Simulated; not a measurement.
# RuN4, a composed functional: a self-consistent calculation at fixed positions

Program: an electronic-structure code (development build), plane waves with its own PAW datasets. The system is an isolated atom, molecule or cluster in a periodic box.

## Input

Lengths are in Å, energies in eV and positions fractional. Keys for the starting density, mixing and convergence are left out.

```yaml
crystal:
  lattice:
    - [10.927507, 0.0, 0.0]
    - [0.0, 10.927507, 0.0]
    - [0.0, 0.0, 10.927507]
  atoms:
    - { symbol: Ru, position: [0.5, 0.5, 0.5], spin: 2 }
    - { symbol: "N", position: [0.598744107, 0.598744107, 0.598744107] }
    - { symbol: "N", position: [0.598744107, 0.401255893, 0.401255893] }
    - { symbol: "N", position: [0.401255893, 0.598744107, 0.401255893] }
    - { symbol: "N", position: [0.401255893, 0.401255893, 0.598744107] }
kpoints:
  mp_grid: { grid: [1, 1, 1], shift: [0.0, 0.0, 0.0] }
magnetization:
  spin_polarized: true
scf:
  occupations: { method: fermi_dirac }
hamiltonian:
  pseudopotentials: { kind: paw }
  xc: { exchange: rpbe, correlation: lda }
basis:
  ecutwfc: 420
```

## Result

- Free energy: -7493.2057 eV per cell, -1498.6411 eV per atom (its zero depends on the PAW datasets)
- Energy extrapolated to zero smearing: -7493.1100 eV per cell
- Valence electrons: 36
- k-points at the start of the run: 1
- Spin: collinear
- Total spin moment of the cell: about -4.0 μB

Electrons near each atom are the smooth valence density's integral over a sphere (radii in Å: Ru 1.40, N 1.02). The spheres may overlap, only waves up to 11 Å⁻¹ are summed, and the values aren't ionic charges. The spin moments are the program's own, from other spheres that don't overlap.

| Atom | Electrons | Spin moment, μB |
|---|---|---|
| Ru 1 | 15.95 | 0.41 |
| N 2 | 4.44 | -0.83 |
| N 3 | 4.44 | -0.83 |
| N 4 | 4.44 | -0.83 |
| N 5 | 4.44 | -0.83 |

Long-wave Fourier components of the smooth valence density, as its integral over the cell times exp(-iG·r), in electrons:

| h k l | d, Å | Re | Im |
|---|---|---|---|
| 0 0 1 | 10.928 | -30.9 | 0.00 |
| 0 1 0 | 10.928 | -30.9 | 0.00 |
| 1 0 0 | 10.928 | -30.9 | 0.00 |
| 0 1 1 | 7.727 | 26.8 | 0.00 |
| 0 1 -1 | 7.727 | 26.8 | 0.00 |
| 1 0 1 | 7.727 | 26.8 | 0.00 |
| 1 0 -1 | 7.727 | 26.8 | 0.00 |
| 1 1 0 | 7.727 | 26.8 | 0.00 |
| 1 -1 0 | 7.727 | 26.8 | 0.00 |
| 1 1 1 | 6.309 | -23.5 | -3.67 |
| 1 1 -1 | 6.309 | -23.5 | 3.67 |
| 1 -1 1 | 6.309 | -23.5 | 3.67 |
| 1 -1 -1 | 6.309 | -23.5 | -3.67 |
| 0 0 2 | 5.464 | 18.8 | 0.00 |

This state isn't known to be the ground state.
